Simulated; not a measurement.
# Pd, a composed functional: a self-consistent calculation at fixed positions

Program: an electronic-structure code (development build), plane waves with its own PAW datasets. The system is an isolated atom, molecule or cluster in a periodic box.

## Input

Lengths are in Å, energies in eV and positions fractional. Keys for the starting density, mixing and convergence are left out.

```yaml
crystal:
  lattice:
    - [9.986827, 0.0, 0.0]
    - [0.0, 9.634229, 0.0]
    - [0.0, 0.0, 11.330625]
  atoms:
    - { symbol: Pd, position: [0.598425, 0.39146, 0.113781] }
kpoints:
  mp_grid: { grid: [1, 1, 1], shift: [0.0, 0.0, 0.0] }
magnetization:
  spin_polarized: false
scf:
  occupations: { method: gaussian, width: 0.0659 }
  lower_state_search: "off"
hamiltonian:
  pseudopotentials: { kind: paw }
  xc: { exchange: r2scan, correlation: pbe }
basis:
  ecutwfc: 500
```

## Result

- Free energy: -6981.0891 eV per cell, -6981.0891 eV per atom (its zero depends on the PAW datasets)
- Energy extrapolated to zero smearing: -6981.0891 eV per cell
- Valence electrons: 18
- k-points at the start of the run: 1
- Spin: not polarised

Electrons near each atom are the smooth valence density's integral over a sphere (radii in Å: Pd 1.40). The spheres may overlap, only waves up to 11 Å⁻¹ are summed, and the values aren't ionic charges.

| Atom | Electrons |
|---|---|
| Pd 1 | 17.07 |

Long-wave Fourier components of the smooth valence density, as its integral over the cell times exp(-iG·r), in electrons:

| h k l | d, Å | Re | Im |
|---|---|---|---|
| 0 0 1 | 11.331 | 13.2 | -11.4 |
| 1 0 0 | 9.987 | -14.1 | 10.0 |
| 0 1 0 | 9.634 | -13.4 | -10.9 |
| 1 0 1 | 7.492 | -3.94 | 16.3 |
| 1 0 -1 | 7.492 | -16.7 | -1.61 |
| 0 1 1 | 7.340 | -16.7 | 0.55 |
| 0 1 -1 | 7.340 | -2.89 | -16.4 |
| 1 1 0 | 6.934 | 16.5 | 1.05 |
| 1 -1 0 | 6.934 | 4.42 | -15.9 |
| 1 1 1 | 5.914 | 12.8 | -9.73 |
| 1 1 -1 | 5.914 | 11.4 | 11.3 |
| 1 -1 1 | 5.914 | -6.90 | -14.5 |
| 1 -1 -1 | 5.914 | 13.4 | -8.86 |
| 0 0 2 | 5.665 | 2.23 | -15.7 |

This state isn't known to be the ground state.
